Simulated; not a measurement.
# Hg2Ag4I4S2, PBE: a self-consistent calculation at fixed positions

Program: an electronic-structure code (development build), plane waves with its own PAW datasets. The cell is disordered. It was generated, and needn't be a real material.

## Input

Lengths are in Å, energies in eV and positions fractional. Keys for the starting density, mixing and convergence are left out.

```yaml
crystal:
  lattice:
    - [8.294112, 0.086981, -0.783451]
    - [-1.878264, 7.077455, 0.264423]
    - [0.34727, 0.691295, 7.039937]
  atoms:
    - { symbol: Hg, position: [0.351023, 0.974679, 0.852157] }
    - { symbol: Hg, position: [0.0706, 0.144164, 0.651357] }
    - { symbol: Ag, position: [0.764732, 0.291974, 0.462496] }
    - { symbol: Ag, position: [0.111512, 0.105217, 0.163144] }
    - { symbol: Ag, position: [0.396314, 0.415647, 0.414522] }
    - { symbol: Ag, position: [0.467743, 0.894802, 0.427465] }
    - { symbol: I, position: [0.726785, 0.665972, 0.671259] }
    - { symbol: I, position: [0.023945, 0.615222, 0.982571] }
    - { symbol: I, position: [0.396893, 0.549912, 0.940451] }
    - { symbol: I, position: [0.069091, 0.684921, 0.441224] }
    - { symbol: S, position: [0.770579, 0.795782, 0.153661] }
    - { symbol: S, position: [0.571046, 0.244012, 0.089722] }
kpoints:
  mp_grid: { grid: [3, 3, 3], shift: [0.5, 0.0, 0.5] }
magnetization:
  spin_polarized: false
scf:
  occupations: { method: fermi_dirac }
  lower_state_search: "off"
hamiltonian:
  pseudopotentials: { kind: paw }
  xc: pbe
basis:
  ecutwfc: 420
```

## Result

- Free energy: -89838.3105 eV per cell, -7486.5259 eV per atom (its zero depends on the PAW datasets)
- Energy extrapolated to zero smearing: -89838.1828 eV per cell
- Valence electrons: 196
- k-points at the start of the run: 14
- Spin: not polarised

Electrons near each atom are the smooth valence density's integral over a sphere (radii in Å: Hg 1.40, Ag 1.40, I 1.40, S 1.32). The spheres may overlap, only waves up to 11 Å⁻¹ are summed, and the values aren't ionic charges.

| Atom | Electrons |
|---|---|
| Hg 1 | 18.43 |
| Hg 2 | 18.44 |
| Ag 3 | 17.73 |
| Ag 4 | 17.70 |
| Ag 5 | 17.71 |
| Ag 6 | 17.72 |
| I 7 | 14.95 |
| I 8 | 14.93 |
| I 9 | 14.92 |
| I 10 | 14.96 |
| S 11 | 4.87 |
| S 12 | 4.91 |

Long-wave Fourier components of the smooth valence density, as the integral over the cell of the density times exp(-iG·r), in electrons:

| h k l | d, Å | Re | Im |
|---|---|---|---|
| 1 0 0 | 8.069 | 0.16 | -26.2 |
| 0 1 0 | 7.054 | -0.83 | 4.68 |
| 0 0 1 | 7.032 | -23.0 | 1.78 |
| 1 -1 0 | 6.104 | 6.33 | -13.3 |
| 1 0 -1 | 5.341 | 6.05 | -20.4 |
| 0 1 1 | 5.280 | -8.90 | 13.6 |
| 1 0 1 | 5.263 | 3.97 | -20.6 |
| 1 -1 -1 | 4.875 | 4.78 | -10.5 |
| 1 1 0 | 4.763 | 1.66 | -23.2 |
| 0 1 -1 | 4.726 | 12.5 | 9.33 |
| 1 -1 1 | 4.384 | 9.72 | -1.23 |
| 1 1 1 | 4.070 | 15.7 | -5.04 |
| 2 0 0 | 4.035 | 20.5 | 4.23 |
| 2 -1 0 | 3.944 | 11.9 | -26.5 |

This state isn't known to be the ground state.
